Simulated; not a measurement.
# SiMn3, a composed functional: a self-consistent calculation at fixed positions

Program: an electronic-structure code (development build), plane waves with its own PAW datasets. The cell matches entry 1539315 of the Crystallography Open Database, at 0.978 times its volume per atom.

## Input

Lengths are in Å, energies in eV and positions fractional. Keys for the starting density, mixing and convergence are left out.

```yaml
crystal:
  lattice:
    - [0.0, 2.83604442, 2.83604442]
    - [2.83604442, 0.0, 2.83604442]
    - [2.83604442, 2.83604442, 0.0]
  atoms:
    - { symbol: Si, position: [0.0, 0.0, 0.0] }
    - { symbol: Mn, position: [0.5, 0.5, 0.5] }
    - { symbol: Mn, position: [0.25, 0.25, 0.25] }
    - { symbol: Mn, position: [0.75, 0.75, 0.75] }
kpoints:
  mp_grid: { grid: [6, 6, 6], shift: [0.0, 0.0, 0.0] }
magnetization:
  spin_polarized: false
scf:
  occupations: { method: fermi_dirac }
  lower_state_search: "off"
hamiltonian:
  pseudopotentials: { kind: paw }
  xc: { exchange: { rpbe: 0.67, rpw86: 0.33 }, correlation: lyp }
basis:
  ecutwfc: 420
```

## Result

- Free energy: -12373.9803 eV per cell, -3093.4951 eV per atom (its zero depends on the PAW datasets)
- Energy extrapolated to zero smearing: -12373.8733 eV per cell
- Valence electrons: 49
- k-points at the start of the run: 16
- Spin: not polarised

Electrons near each atom are the smooth valence density's integral over a sphere (radii in Å: Si 1.40, Mn 1.40). The spheres may overlap, only waves up to 11 Å⁻¹ are summed, and the values aren't ionic charges.

| Atom | Electrons |
|---|---|
| Si 1 | 3.93 |
| Mn 2 | 15.02 |
| Mn 3 | 15.11 |
| Mn 4 | 15.11 |

Long-wave Fourier components of the smooth valence density, as its integral over the cell times exp(-iG·r), in electrons:

| h k l | d, Å | Re | Im |
|---|---|---|---|
| 0 0 1 | 3.275 | -9.59 | 0.00 |
| 0 1 0 | 3.275 | -9.59 | 0.00 |
| 1 0 0 | 3.275 | -9.59 | 0.00 |
| 1 1 1 | 3.275 | -9.59 | 0.00 |
| 0 1 1 | 2.836 | -9.20 | 0.00 |
| 1 0 1 | 2.836 | -9.20 | 0.00 |
| 1 1 0 | 2.836 | -9.20 | 0.00 |
| 0 1 -1 | 2.005 | 22.5 | 0.00 |
| 1 0 -1 | 2.005 | 22.5 | 0.00 |
| 1 1 2 | 2.005 | 22.5 | 0.00 |
| 1 2 1 | 2.005 | 22.5 | 0.00 |
| 1 -1 0 | 2.005 | 22.5 | 0.00 |
| 2 1 1 | 2.005 | 22.5 | 0.00 |
| 0 1 2 | 1.710 | -6.36 | 0.00 |

This state isn't known to be the ground state.
